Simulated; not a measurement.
# Fe2Cl2O2, HSE06: a self-consistent calculation at fixed positions

Program: an electronic-structure code (development build), plane waves with its own PAW datasets. The cell is strained, with displaced atoms. It was generated, and needn't be a real material.

## Input

Lengths are in Å, energies in eV and positions fractional. Keys for the starting density, mixing and convergence are left out.

```yaml
crystal:
  lattice:
    - [3.840089, -0.028447, 0.031883]
    - [-0.05958, 7.981335, -0.012179]
    - [0.027851, -0.00508, 3.342143]
  atoms:
    - { symbol: Fe, position: [0.268717, 0.11349, 0.75496], spin: 4.0 }
    - { symbol: Fe, position: [0.778882, 0.870683, 0.213576], spin: -4.0 }
    - { symbol: Cl, position: [0.236146, 0.319804, 0.270764] }
    - { symbol: Cl, position: [0.730968, 0.696512, 0.707873] }
    - { symbol: O, position: [0.236144, 0.962647, 0.227316] }
    - { symbol: O, position: [0.747106, 0.052985, 0.721509] }
kpoints:
  mp_grid: { grid: [5, 3, 5], shift: [0, 0, 0] }
magnetization:
  spin_polarized: true
scf:
  occupations: { method: fermi_dirac }
hamiltonian:
  pseudopotentials: { kind: paw }
  xc: hse06
basis:
  ecutwfc: 420
```

## Result

- Free energy: -12255.5171 eV per cell, -2042.5862 eV per atom (its zero depends on the PAW datasets)
- Energy extrapolated to zero smearing: -12255.5171 eV per cell
- Valence electrons: 58
- k-points at the start of the run: 38
- Spin: collinear
- Total spin moment of the cell: about 0.0 μB

Electrons near each atom are the smooth valence density's integral over a sphere (radii in Å: Fe 1.40, Cl 1.28, O 0.95). The spheres may overlap, only waves up to 11 Å⁻¹ are summed, and the values aren't ionic charges. The spin moments are the program's own, from other spheres that don't overlap.

| Atom | Electrons | Spin moment, μB |
|---|---|---|
| Fe 1 | 15.61 | 3.92 |
| Fe 2 | 15.64 | -3.83 |
| Cl 3 | 6.30 | 0.16 |
| Cl 4 | 6.41 | -0.16 |
| O 5 | 5.76 | -0.06 |
| O 6 | 5.73 | 0.02 |

Long-wave Fourier components of the smooth valence density, as its integral over the cell times exp(-iG·r), in electrons:

| h k l | d, Å | Re | Im |
|---|---|---|---|
| 0 1 0 | 7.981 | 27.9 | 0.68 |
| 0 2 0 | 3.990 | 3.05 | 0.04 |
| 1 0 0 | 3.839 | 1.00 | -0.08 |
| 1 -1 0 | 3.480 | 22.0 | -2.38 |
| 1 1 0 | 3.440 | -20.3 | 1.24 |
| 0 0 1 | 3.342 | 1.25 | 0.14 |
| 0 1 -1 | 3.086 | -8.79 | 0.37 |
| 0 1 1 | 3.079 | 13.6 | 2.78 |
| 1 -2 0 | 2.787 | 12.3 | -6.80 |
| 1 2 0 | 2.746 | -12.0 | 0.81 |
| 0 3 0 | 2.660 | -2.95 | -3.64 |
| 0 2 -1 | 2.566 | -27.1 | 1.63 |
| 0 2 1 | 2.558 | 28.4 | 4.08 |
| 1 0 1 | 2.542 | 7.07 | -3.60 |

This state isn't known to be the ground state. A hybrid can settle in a wrong state on a partly filled d or f shell, so these values are doubtful.
